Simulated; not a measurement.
# SbRh, a composed functional: a self-consistent calculation at fixed positions

Program: an electronic-structure code (development build), plane waves with its own PAW datasets. The cell is a known structure type with other elements put in, at an estimated volume. It was generated, and needn't be a real material.

## Input

Lengths are in Å, energies in eV and positions fractional. Keys for the starting density, mixing and convergence are left out.

```yaml
crystal:
  lattice:
    - [2.930847, 0.0, 0.0]
    - [0.0, 2.930847, 0.0]
    - [0.0, 0.0, 3.773305]
  atoms:
    - { symbol: Sb, position: [0.0, 0.0, 0.0] }
    - { symbol: Rh, position: [0.5, 0.5, 0.5] }
kpoints:
  mp_grid: { grid: [6, 6, 5], shift: [0.0, 0.0, 0.5] }
magnetization:
  spin_polarized: false
scf:
  occupations: { method: fermi_dirac }
  lower_state_search: "off"
hamiltonian:
  pseudopotentials: { kind: paw }
  xc: { exchange: r2scan, correlation: pbesol }
basis:
  ecutwfc: 500
```

## Result

- Free energy: -12931.3868 eV per cell, -6465.6934 eV per atom (its zero depends on the PAW datasets)
- Energy extrapolated to zero smearing: -12931.3631 eV per cell
- Valence electrons: 32
- k-points at the start of the run: 30
- Spin: not polarised

Electrons near each atom are the smooth valence density's integral over a sphere (radii in Å: Sb 1.40, Rh 1.40). The spheres may overlap, only waves up to 11 Å⁻¹ are summed, and the values aren't ionic charges.

| Atom | Electrons |
|---|---|
| Sb 1 | 13.35 |
| Rh 2 | 16.50 |

Long-wave Fourier components of the smooth valence density, as its integral over the cell times exp(-iG·r), in electrons:

| h k l | d, Å | Re | Im |
|---|---|---|---|
| 0 0 1 | 3.773 | -2.22 | 0.00 |
| 0 1 0 | 2.931 | -1.91 | 0.00 |
| 1 0 0 | 2.931 | -1.91 | 0.00 |
| 0 1 1 | 2.315 | 15.2 | 0.00 |
| 0 1 -1 | 2.315 | 15.2 | 0.00 |
| 1 0 1 | 2.315 | 15.2 | 0.00 |
| 1 0 -1 | 2.315 | 15.2 | 0.00 |
| 1 1 0 | 2.072 | 13.2 | 0.00 |
| 1 -1 0 | 2.072 | 13.2 | 0.00 |
| 0 0 2 | 1.887 | 11.5 | 0.00 |
| 1 1 1 | 1.817 | -0.51 | 0.00 |
| 1 1 -1 | 1.817 | -0.51 | 0.00 |
| 1 -1 1 | 1.817 | -0.51 | 0.00 |
| 1 -1 -1 | 1.817 | -0.51 | 0.00 |

This state isn't known to be the ground state.
